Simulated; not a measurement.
# H6Cs2Be2, PBE: a self-consistent calculation at fixed positions

Program: an electronic-structure code (development build), plane waves with its own PAW datasets. The cell is strained, with displaced atoms. It was generated, and needn't be a real material.

## Input

Lengths are in Å, energies in eV and positions fractional. Keys for the starting density, mixing and convergence are left out.

```yaml
crystal:
  lattice:
    - [5.087193, -0.033792, 0.078884]
    - [-0.039354, 6.178779, 0.051311]
    - [-2.300257, 0.080553, 7.326253]
  atoms:
    - { symbol: H, position: [0.894732, 0.241001, 0.623472] }
    - { symbol: H, position: [0.122394, 0.739535, 0.368528] }
    - { symbol: Cs, position: [0.160664, 0.729716, 0.778467] }
    - { symbol: Cs, position: [0.839167, 0.239792, 0.241638] }
    - { symbol: H, position: [0.678221, 0.45497, 0.828906] }
    - { symbol: H, position: [0.316146, 0.984188, 0.160119] }
    - { symbol: H, position: [0.320492, 0.556904, 0.181878] }
    - { symbol: H, position: [0.669312, 0.04361, 0.818014] }
    - { symbol: Be, position: [0.739689, 0.244281, 0.756172] }
    - { symbol: Be, position: [0.268381, 0.759361, 0.276808] }
kpoints:
  mp_grid: { grid: [4, 3, 3], shift: [0.0, 0.5, 0.0] }
magnetization:
  spin_polarized: false
scf:
  occupations: { method: fermi_dirac }
  lower_state_search: "off"
hamiltonian:
  pseudopotentials: { kind: paw }
  xc: pbe
basis:
  ecutwfc: 420
```

## Result

- Free energy: -11622.5124 eV per cell, -1162.2512 eV per atom (its zero depends on the PAW datasets)
- Energy extrapolated to zero smearing: -11622.5124 eV per cell
- Valence electrons: 28
- k-points at the start of the run: 19
- Spin: not polarised

Electrons near each atom are the smooth valence density's integral over a sphere (radii in Å: H 0.66, Cs 1.40, Be 1.31). The spheres may overlap, only waves up to 11 Å⁻¹ are summed, and the values aren't ionic charges.

| Atom | Electrons |
|---|---|
| H 1 | 0.68 |
| H 2 | 0.80 |
| Cs 3 | 6.68 |
| Cs 4 | 6.68 |
| H 5 | 0.67 |
| H 6 | 0.62 |
| H 7 | 0.66 |
| H 8 | 0.70 |
| Be 9 | 2.10 |
| Be 10 | 2.17 |

Long-wave Fourier components of the smooth valence density, as its integral over the cell times exp(-iG·r), in electrons:

| h k l | d, Å | Re | Im |
|---|---|---|---|
| 0 0 1 | 7.360 | 2.00 | -0.09 |
| 0 1 0 | 6.178 | -0.23 | -0.18 |
| 1 0 0 | 4.877 | 5.64 | -0.13 |
| 0 1 1 | 4.773 | -6.44 | -0.46 |
| 1 0 -1 | 4.733 | -4.16 | -0.34 |
| 0 1 -1 | 4.692 | 6.31 | 1.40 |
| 1 -1 0 | 3.842 | -11.6 | 0.71 |
| 1 1 0 | 3.814 | 11.1 | 0.69 |
| 1 -1 -1 | 3.791 | -4.15 | -0.10 |
| 1 1 -1 | 3.724 | 4.44 | 0.79 |
| 0 0 2 | 3.680 | -12.0 | 1.28 |
| 1 0 1 | 3.619 | 0.19 | -0.36 |
| 1 0 -2 | 3.447 | -3.27 | -0.61 |
| 0 1 2 | 3.186 | -2.41 | -0.26 |

This state isn't known to be the ground state.
